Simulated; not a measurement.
# Cu4S8Tm4, r2SCAN: a self-consistent calculation at fixed positions

Program: an electronic-structure code (development build), plane waves with its own PAW datasets. The cell is a slab in vacuum. It was generated, and needn't be a real material.

## Input

Lengths are in Å, energies in eV and positions fractional. Keys for the starting density, mixing and convergence are left out.

```yaml
crystal:
  lattice:
    - [13.364666, 0.0, 0.0]
    - [0.070562, 7.528737, 0.0]
    - [0.0, 0.0, 19.46166307]
  atoms:
    - { symbol: Cu, position: [0.442354, 0.179478, 0.54864873] }
    - { symbol: Cu, position: [0.051781, 0.673368, 0.54697996] }
    - { symbol: Cu, position: [0.936442, 0.985589, 0.50165889] }
    - { symbol: Cu, position: [0.549255, 0.489689, 0.50135368] }
    - { symbol: S, position: [0.468727, 0.717571, 0.43791546] }
    - { symbol: S, position: [0.040859, 0.217328, 0.4367561] }
    - { symbol: S, position: [0.957505, 0.687201, 0.4391868] }
    - { symbol: S, position: [0.534877, 0.199291, 0.43856174] }
    - { symbol: S, position: [0.288932, 0.06595, 0.51791259] }
    - { symbol: S, position: [0.206294, 0.572877, 0.5214719] }
    - { symbol: S, position: [0.790964, 0.092094, 0.5238316] }
    - { symbol: S, position: [0.706944, 0.597818, 0.52722258] }
    - { symbol: Tm, position: [0.131389, 0.244339, 0.56190376] }
    - { symbol: Tm, position: [0.367963, 0.762769, 0.5632439] }
    - { symbol: Tm, position: [0.634617, 0.904733, 0.48095807] }
    - { symbol: Tm, position: [0.867298, 0.39522, 0.48242117] }
kpoints:
  mp_grid: { grid: [2, 3, 1], shift: [0.5, 0.5, 0.0] }
magnetization:
  spin_polarized: false
scf:
  occupations: { method: fermi_dirac }
hamiltonian:
  pseudopotentials: { kind: paw }
  xc: r2scan
efield:
  axis: 3
  dipole_correction: true
basis:
  ecutwfc: 500
```

## Result

- Free energy: -85467.1614 eV per cell, -5341.6976 eV per atom (its zero depends on the PAW datasets)
- Energy extrapolated to zero smearing: -85466.4219 eV per cell
- Valence electrons: 216
- k-points at the start of the run: 3
- Spin: not polarised

Electrons near each atom are the smooth valence density's integral over a sphere (radii in Å: Cu 1.40, S 1.32, Tm 1.40). The spheres may overlap, only waves up to 11 Å⁻¹ are summed, and the values aren't ionic charges.

| Atom | Electrons |
|---|---|
| Cu 1 | 18.23 |
| Cu 2 | 18.29 |
| Cu 3 | 18.40 |
| Cu 4 | 18.33 |
| S 5 | 5.20 |
| S 6 | 5.16 |
| S 7 | 5.17 |
| S 8 | 5.16 |
| S 9 | 5.32 |
| S 10 | 5.27 |
| S 11 | 5.45 |
| S 12 | 5.32 |
| Tm 13 | 20.78 |
| Tm 14 | 20.78 |
| Tm 15 | 20.77 |
| Tm 16 | 20.77 |

Long-wave Fourier components of the smooth valence density, as the integral over the cell of the density times exp(-iG·r), in electrons:

| h k l | d, Å | Re | Im |
|---|---|---|---|
| 0 0 1 | 19.462 | -206 | 17.7 |
| 1 0 0 | 13.364 | -0.12 | 0.88 |
| 1 0 1 | 11.017 | 19.0 | -3.60 |
| 1 0 -1 | 11.017 | -19.0 | -3.56 |
| 0 0 2 | 9.731 | 178 | -32.7 |
| 1 0 2 | 7.867 | -34.7 | 10.9 |
| 1 0 -2 | 7.867 | 35.2 | 11.1 |
| 0 1 0 | 7.529 | 2.32 | -0.67 |
| 0 1 1 | 7.022 | -2.33 | 1.22 |
| 0 1 -1 | 7.022 | -1.97 | 0.11 |
| 2 0 0 | 6.682 | 46.5 | 2.94 |
| 1 1 0 | 6.586 | -6.88 | -12.0 |
| 1 -1 0 | 6.533 | -5.41 | 12.2 |
| 0 0 3 | 6.487 | -139 | 42.8 |

This state isn't known to be the ground state. Spin polarisation was switched off, and a magnetic state may lie much lower.
